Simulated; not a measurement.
# Zn2Te2N4H8, a composed functional: a self-consistent calculation at fixed positions

Program: an electronic-structure code (development build), plane waves with its own PAW datasets. The cell is strained, with displaced atoms. It was generated, and needn't be a real material.

## Input

Lengths are in Å, energies in eV and positions fractional. Keys for the starting density, mixing and convergence are left out.

```yaml
crystal:
  lattice:
    - [4.278716, 0.016596, 0.013545]
    - [0.027144, 6.933518, -0.016632]
    - [-1.125416, -0.021831, 7.262109]
  atoms:
    - { symbol: Zn, position: [0.764059, 0.955187, 0.553201] }
    - { symbol: Zn, position: [0.240343, 0.472395, 0.454634] }
    - { symbol: Te, position: [0.789944, 0.31343, 0.642003] }
    - { symbol: Te, position: [0.213072, 0.843768, 0.374464] }
    - { symbol: "N", position: [0.834923, 0.83356, 0.820835] }
    - { symbol: "N", position: [0.180114, 0.329377, 0.192687] }
    - { symbol: H, position: [0.812015, 0.689923, 0.80142] }
    - { symbol: H, position: [0.195186, 0.194883, 0.1992] }
    - { symbol: H, position: [0.053687, 0.869613, 0.87413] }
    - { symbol: H, position: [0.943991, 0.362867, 0.123612] }
    - { symbol: "N", position: [0.603586, 0.908708, 0.933215] }
    - { symbol: "N", position: [0.385378, 0.403849, 0.072357] }
    - { symbol: H, position: [0.620039, 0.048701, 0.915702] }
    - { symbol: H, position: [0.391957, 0.541673, 0.098929] }
    - { symbol: H, position: [0.753106, 0.875211, 0.06404] }
    - { symbol: H, position: [0.24677, 0.368809, 0.9485] }
kpoints:
  mp_grid: { grid: [4, 3, 3], shift: [0.5, 0.0, 0.5] }
magnetization:
  spin_polarized: false
scf:
  occupations: { method: gaussian, width: 0.0334 }
  lower_state_search: "off"
hamiltonian:
  pseudopotentials: { kind: paw }
  xc: { exchange: r2scan, correlation: pbesol }
basis:
  ecutwfc: 500
```

## Result

- Free energy: -22345.5705 eV per cell, -1396.5982 eV per atom (its zero depends on the PAW datasets)
- Energy extrapolated to zero smearing: -22345.5705 eV per cell
- Valence electrons: 84
- k-points at the start of the run: 18
- Spin: not polarised

Electrons near each atom are the smooth valence density's integral over a sphere (radii in Å: Zn 1.40, Te 1.40, N 1.02, H 0.66). The spheres may overlap, only waves up to 11 Å⁻¹ are summed, and the values aren't ionic charges.

| Atom | Electrons |
|---|---|
| Zn 1 | 11.34 |
| Zn 2 | 11.15 |
| Te 3 | 14.20 |
| Te 4 | 14.25 |
| N 5 | 5.54 |
| N 6 | 5.58 |
| H 7 | 0.98 |
| H 8 | 1.14 |
| H 9 | 1.01 |
| H 10 | 0.85 |
| N 11 | 5.41 |
| N 12 | 5.54 |
| H 13 | 1.04 |
| H 14 | 1.06 |
| H 15 | 0.85 |
| H 16 | 0.94 |

Long-wave Fourier components of the smooth valence density, as its integral over the cell times exp(-iG·r), in electrons:

| h k l | d, Å | Re | Im |
|---|---|---|---|
| 0 0 1 | 7.266 | -23.4 | 1.11 |
| 0 1 0 | 6.933 | 2.32 | -0.44 |
| 0 1 -1 | 5.028 | -6.15 | -5.63 |
| 0 1 1 | 5.004 | 3.78 | 3.70 |
| 1 0 0 | 4.230 | 5.38 | -0.43 |
| 1 0 -1 | 3.920 | 22.7 | 0.31 |
| 0 0 2 | 3.633 | 12.8 | -0.36 |
| 1 1 0 | 3.622 | 5.17 | 16.1 |
| 1 -1 0 | 3.600 | -3.89 | 16.1 |
| 0 2 0 | 3.467 | 3.53 | 39.8 |
| 1 0 1 | 3.438 | -37.8 | 1.79 |
| 1 1 -1 | 3.426 | -13.4 | -3.51 |
| 1 -1 -1 | 3.399 | 14.3 | -1.30 |
| 0 1 -2 | 3.224 | 23.7 | -4.64 |

This state isn't known to be the ground state.
